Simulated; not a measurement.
# La2Fe2As2O2, r2SCAN: a self-consistent calculation at fixed positions

Program: an electronic-structure code (development build), plane waves with its own PAW datasets. The cell matches entry 4107570 of the Crystallography Open Database, at 0.999 times its volume per atom.

## Input

Lengths are in Å, energies in eV and positions fractional. Keys for the starting density, mixing and convergence are left out.

```yaml
crystal:
  lattice:
    - [4.03415365, 0.0, 0.0]
    - [0.0, 4.03415365, 0.0]
    - [0.0, 0.0, 8.73835192]
  atoms:
    - { symbol: La, position: [0.25, 0.25, 0.14154] }
    - { symbol: La, position: [0.75, 0.75, 0.85846] }
    - { symbol: Fe, position: [0.75, 0.25, 0.5], spin: 4.0 }
    - { symbol: Fe, position: [0.25, 0.75, 0.5], spin: 4.0 }
    - { symbol: As, position: [0.25, 0.25, 0.6512] }
    - { symbol: As, position: [0.75, 0.75, 0.3488] }
    - { symbol: O, position: [0.75, 0.25, 0.0] }
    - { symbol: O, position: [0.25, 0.75, 0.0] }
kpoints:
  mp_grid: { grid: [5, 5, 2], shift: [0.5, 0.5, 0.5] }
magnetization:
  spin_polarized: true
scf:
  occupations: { method: fermi_dirac, width: 0.0337 }
hamiltonian:
  pseudopotentials: { kind: paw }
  xc: r2scan
basis:
  ecutwfc: 500
```

## Result

- Free energy: -32377.8549 eV per cell, -4047.2319 eV per atom (its zero depends on the PAW datasets)
- Energy extrapolated to zero smearing: -32377.8502 eV per cell
- Valence electrons: 96
- k-points at the start of the run: 25 (the crystal's symmetry wasn't imposed)
- Spin: collinear
- Total spin moment of the cell: about 0.4 μB

Electrons near each atom are the smooth valence density's integral over a sphere (radii in Å: La 1.40, Fe 1.40, As 1.40, O 0.95). The spheres may overlap, only waves up to 11 Å⁻¹ are summed, and the values aren't ionic charges. The spin moments are the program's own, from other spheres that don't overlap.

| Atom | Electrons | Spin moment, μB |
|---|---|---|
| La 1 | 8.28 | 0.00 |
| La 2 | 8.28 | 0.00 |
| Fe 3 | 15.70 | -2.52 |
| Fe 4 | 15.66 | 2.76 |
| As 5 | 14.41 | 0.03 |
| As 6 | 14.41 | 0.03 |
| O 7 | 5.76 | 0.01 |
| O 8 | 5.76 | 0.00 |

Long-wave Fourier components of the smooth valence density, as its integral over the cell times exp(-iG·r), in electrons:

| h k l | d, Å | Re | Im |
|---|---|---|---|
| 0 0 1 | 8.738 | -23.3 | 0.00 |
| 0 0 2 | 4.369 | 27.1 | 0.00 |
| 0 1 0 | 4.034 | 0.00 | -0.05 |
| 1 0 0 | 4.034 | 0.00 | 0.05 |
| 0 1 1 | 3.663 | 10.2 | 0.03 |
| 0 1 -1 | 3.663 | -10.2 | 0.03 |
| 1 0 1 | 3.663 | 10.2 | -0.03 |
| 1 0 -1 | 3.663 | -10.2 | -0.03 |
| 0 1 2 | 2.964 | -26.7 | 0.00 |
| 0 1 -2 | 2.964 | 26.7 | -0.01 |
| 1 0 2 | 2.964 | -26.7 | 0.00 |
| 1 0 -2 | 2.964 | 26.7 | 0.01 |
| 0 0 3 | 2.913 | -1.23 | 0.00 |
| 1 1 0 | 2.853 | 4.12 | 0.00 |

This state isn't known to be the ground state.
